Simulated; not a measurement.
# Br2Mg, PBE: a self-consistent calculation at fixed positions

Program: an electronic-structure code (development build), plane waves with its own PAW datasets. The cell is a known structure type with other elements put in, at an estimated volume. It was generated, and needn't be a real material.

## Input

Lengths are in Å, energies in eV and positions fractional. Keys for the starting density, mixing and convergence are left out.

```yaml
crystal:
  lattice:
    - [1.897239, 3.286113, 0.0]
    - [-1.897239, 3.286113, 0.0]
    - [0.0, -2.190739, 6.188673]
  atoms:
    - { symbol: Br, position: [0.273, 0.273, 0.819] }
    - { symbol: Br, position: [0.727, 0.727, 0.181] }
    - { symbol: Mg, position: [0.0, 0.0, 0.0] }
kpoints:
  mp_grid: { grid: [6, 6, 3], shift: [0.5, 0.5, 0.0] }
magnetization:
  spin_polarized: false
scf:
  occupations: { method: fermi_dirac, width: 0.0478 }
  lower_state_search: "off"
hamiltonian:
  pseudopotentials: { kind: paw }
  xc: pbe
basis:
  ecutwfc: 420
```

## Result

- Free energy: -7493.3585 eV per cell, -2497.7862 eV per atom (its zero depends on the PAW datasets)
- Energy extrapolated to zero smearing: -7493.3585 eV per cell
- Valence electrons: 24
- k-points at the start of the run: 33
- Spin: not polarised

Electrons near each atom are the smooth valence density's integral over a sphere (radii in Å: Br 1.40, Mg 1.40). The spheres may overlap, only waves up to 11 Å⁻¹ are summed, and the values aren't ionic charges.

| Atom | Electrons |
|---|---|
| Br 1 | 6.31 |
| Br 2 | 6.31 |
| Mg 3 | 9.47 |

Long-wave Fourier components of the smooth valence density, as the integral over the cell of the density times exp(-iG·r), in electrons:

| h k l | d, Å | Re | Im |
|---|---|---|---|
| 0 0 1 | 6.189 | 13.6 | 0.00 |
| 1 0 0 | 3.236 | 6.34 | 0.00 |
| 0 1 0 | 3.236 | 6.34 | 0.00 |
| 1 1 -1 | 3.236 | 6.34 | 0.00 |
| 1 0 -1 | 3.098 | 1.26 | 0.00 |
| 0 1 -1 | 3.098 | 1.26 | 0.00 |
| 1 1 0 | 3.098 | 1.26 | 0.00 |
| 0 0 2 | 3.094 | 3.39 | 0.00 |
| 1 0 1 | 2.682 | 10.6 | 0.00 |
| 0 1 1 | 2.682 | 10.6 | 0.00 |
| 1 1 -2 | 2.682 | 10.6 | 0.00 |
| 0 1 -2 | 2.461 | 3.97 | 0.00 |
| 1 0 -2 | 2.461 | 3.97 | 0.00 |
| 1 1 1 | 2.461 | 3.97 | 0.00 |

This state isn't known to be the ground state.
